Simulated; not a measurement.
# Eu2Se8Na2P2, PBE: a self-consistent calculation at fixed positions

Program: an electronic-structure code (development build), plane waves with its own PAW datasets. The cell is a known structure type with other elements put in, then strained and with its atoms displaced. It was generated, and needn't be a real material.

## Input

Lengths are in Å, energies in eV and positions fractional. Keys for the starting density, mixing and convergence are left out.

```yaml
crystal:
  lattice:
    - [6.307721, 0.028195, -0.019963]
    - [0.028628, 6.591002, 0.022186]
    - [-2.554965, 0.01619, 8.082024]
  atoms:
    - { symbol: Eu, position: [0.733734, 0.259867, 0.541837] }
    - { symbol: Eu, position: [0.26352, 0.739679, 0.447701] }
    - { symbol: Se, position: [0.111753, 0.240467, 0.857824] }
    - { symbol: Se, position: [0.915195, 0.753765, 0.151642] }
    - { symbol: Se, position: [0.120361, 0.253633, 0.439612] }
    - { symbol: Se, position: [0.871758, 0.748612, 0.54245] }
    - { symbol: Se, position: [0.495703, 0.997576, 0.262862] }
    - { symbol: Se, position: [0.53055, 0.501805, 0.76628] }
    - { symbol: Se, position: [0.499649, 0.014537, 0.740696] }
    - { symbol: Se, position: [0.489493, 0.501518, 0.241697] }
    - { symbol: Na, position: [0.761041, 0.244816, 0.071533] }
    - { symbol: Na, position: [0.227207, 0.742185, 0.9281] }
    - { symbol: P, position: [0.296187, 0.251195, 0.69381] }
    - { symbol: P, position: [0.70705, 0.755997, 0.303634] }
kpoints:
  mp_grid: { grid: [3, 3, 3], shift: [0.0, 0.5, 0.5] }
magnetization:
  spin_polarized: false
scf:
  occupations: { method: fermi_dirac }
  lower_state_search: "off"
hamiltonian:
  pseudopotentials: { kind: paw }
  xc: pbe
basis:
  ecutwfc: 420
```

## Result

- Free energy: -65765.6884 eV per cell, -4697.5492 eV per atom (its zero depends on the PAW datasets)
- Energy extrapolated to zero smearing: -65764.7952 eV per cell
- Valence electrons: 190
- k-points at the start of the run: 14
- Spin: not polarised

Electrons near each atom are the smooth valence density's integral over a sphere (radii in Å: Eu 1.40, Se 1.40, Na 1.40, P 1.39). The spheres may overlap, only waves up to 11 Å⁻¹ are summed, and the values aren't ionic charges.

| Atom | Electrons |
|---|---|
| Eu 1 | 14.81 |
| Eu 2 | 14.82 |
| Se 3 | 15.28 |
| Se 4 | 15.29 |
| Se 5 | 15.29 |
| Se 6 | 15.47 |
| Se 7 | 15.41 |
| Se 8 | 15.21 |
| Se 9 | 15.46 |
| Se 10 | 15.28 |
| Na 11 | 8.18 |
| Na 12 | 8.16 |
| P 13 | 5.95 |
| P 14 | 6.08 |

Long-wave Fourier components of the smooth valence density, as its integral over the cell times exp(-iG·r), in electrons:

| h k l | d, Å | Re | Im |
|---|---|---|---|
| 0 0 1 | 8.074 | -27.2 | -3.16 |
| 0 1 0 | 6.591 | -1.20 | -0.80 |
| 1 0 0 | 6.008 | -16.6 | -0.04 |
| 1 0 -1 | 5.727 | -8.86 | 0.04 |
| 0 1 1 | 5.123 | 20.9 | -0.64 |
| 0 1 -1 | 5.089 | -23.7 | -0.90 |
| 1 1 0 | 4.463 | 0.92 | 0.92 |
| 1 -1 0 | 4.417 | 0.00 | -3.91 |
| 1 1 -1 | 4.334 | -6.76 | 1.58 |
| 1 -1 -1 | 4.312 | 7.38 | -1.80 |
| 1 0 1 | 4.241 | 6.18 | -4.21 |
| 0 0 2 | 4.037 | -12.4 | 5.84 |
| 1 0 -2 | 3.954 | 13.1 | 1.16 |
| 1 1 1 | 3.584 | 15.1 | -0.45 |

This state isn't known to be the ground state.
